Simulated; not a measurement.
# Ir4Al2Ca4, PBE: a self-consistent calculation at fixed positions

Program: an electronic-structure code (development build), plane waves with its own PAW datasets. The cell is a known structure type with other elements put in, then strained and with its atoms displaced. It was generated, and needn't be a real material.

## Input

Lengths are in Å, energies in eV and positions fractional. Keys for the starting density, mixing and convergence are left out.

```yaml
crystal:
  lattice:
    - [0.002907, 5.930512, 0.008348]
    - [5.015147, -2.962731, 0.006041]
    - [1.668274, -0.010092, -7.776022]
  atoms:
    - { symbol: Ir, position: [0.235662, 0.24257, 0.990157] }
    - { symbol: Ir, position: [0.998649, 0.734368, 0.506535] }
    - { symbol: Ir, position: [0.749428, 0.740162, 0.00405] }
    - { symbol: Ir, position: [0.988878, 0.247618, 0.483687] }
    - { symbol: Al, position: [0.136038, 0.999017, 0.745299] }
    - { symbol: Al, position: [0.870903, 0.000238, 0.249902] }
    - { symbol: Ca, position: [0.473122, 0.695353, 0.661923] }
    - { symbol: Ca, position: [0.783782, 0.300869, 0.838456] }
    - { symbol: Ca, position: [0.50735, 0.302493, 0.353134] }
    - { symbol: Ca, position: [0.215958, 0.689446, 0.159254] }
kpoints:
  mp_grid: { grid: [4, 4, 3], shift: [0.5, 0.0, 0.5] }
magnetization:
  spin_polarized: false
scf:
  occupations: { method: fermi_dirac }
  lower_state_search: "off"
hamiltonian:
  pseudopotentials: { kind: paw }
  xc: pbe
basis:
  ecutwfc: 420
```

## Result

- Free energy: -56088.4598 eV per cell, -5608.8460 eV per atom (its zero depends on the PAW datasets)
- Energy extrapolated to zero smearing: -56088.3313 eV per cell
- Valence electrons: 114
- k-points at the start of the run: 24
- Spin: not polarised

Electrons near each atom are the smooth valence density's integral over a sphere (radii in Å: Ir 1.40, Al 1.40, Ca 1.40). The spheres may overlap, only waves up to 11 Å⁻¹ are summed, and the values aren't ionic charges.

| Atom | Electrons |
|---|---|
| Ir 1 | 15.86 |
| Ir 2 | 15.85 |
| Ir 3 | 15.83 |
| Ir 4 | 15.87 |
| Al 5 | 2.21 |
| Al 6 | 2.27 |
| Ca 7 | 8.44 |
| Ca 8 | 8.45 |
| Ca 9 | 8.45 |
| Ca 10 | 8.44 |

Long-wave Fourier components of the smooth valence density, as its integral over the cell times exp(-iG·r), in electrons:

| h k l | d, Å | Re | Im |
|---|---|---|---|
| 0 0 1 | 7.779 | -0.56 | 0.15 |
| 1 0 0 | 5.079 | 19.5 | 0.16 |
| 1 -1 0 | 5.072 | 16.5 | 0.43 |
| 0 1 0 | 4.907 | -8.47 | -0.27 |
| 0 1 1 | 4.604 | 0.35 | 0.70 |
| 1 -1 -1 | 4.480 | 25.0 | 0.77 |
| 1 0 1 | 4.474 | -23.0 | -1.68 |
| 1 0 -1 | 4.062 | -7.50 | 0.51 |
| 1 -1 1 | 4.050 | 11.9 | 0.35 |
| 0 0 2 | 3.890 | 36.0 | 2.73 |
| 0 1 -1 | 3.809 | 1.30 | 0.41 |
| 0 1 2 | 3.413 | 27.4 | -0.12 |
| 1 -1 -2 | 3.264 | 14.0 | -2.94 |
| 1 0 2 | 3.258 | 14.3 | 2.08 |

This state isn't known to be the ground state.
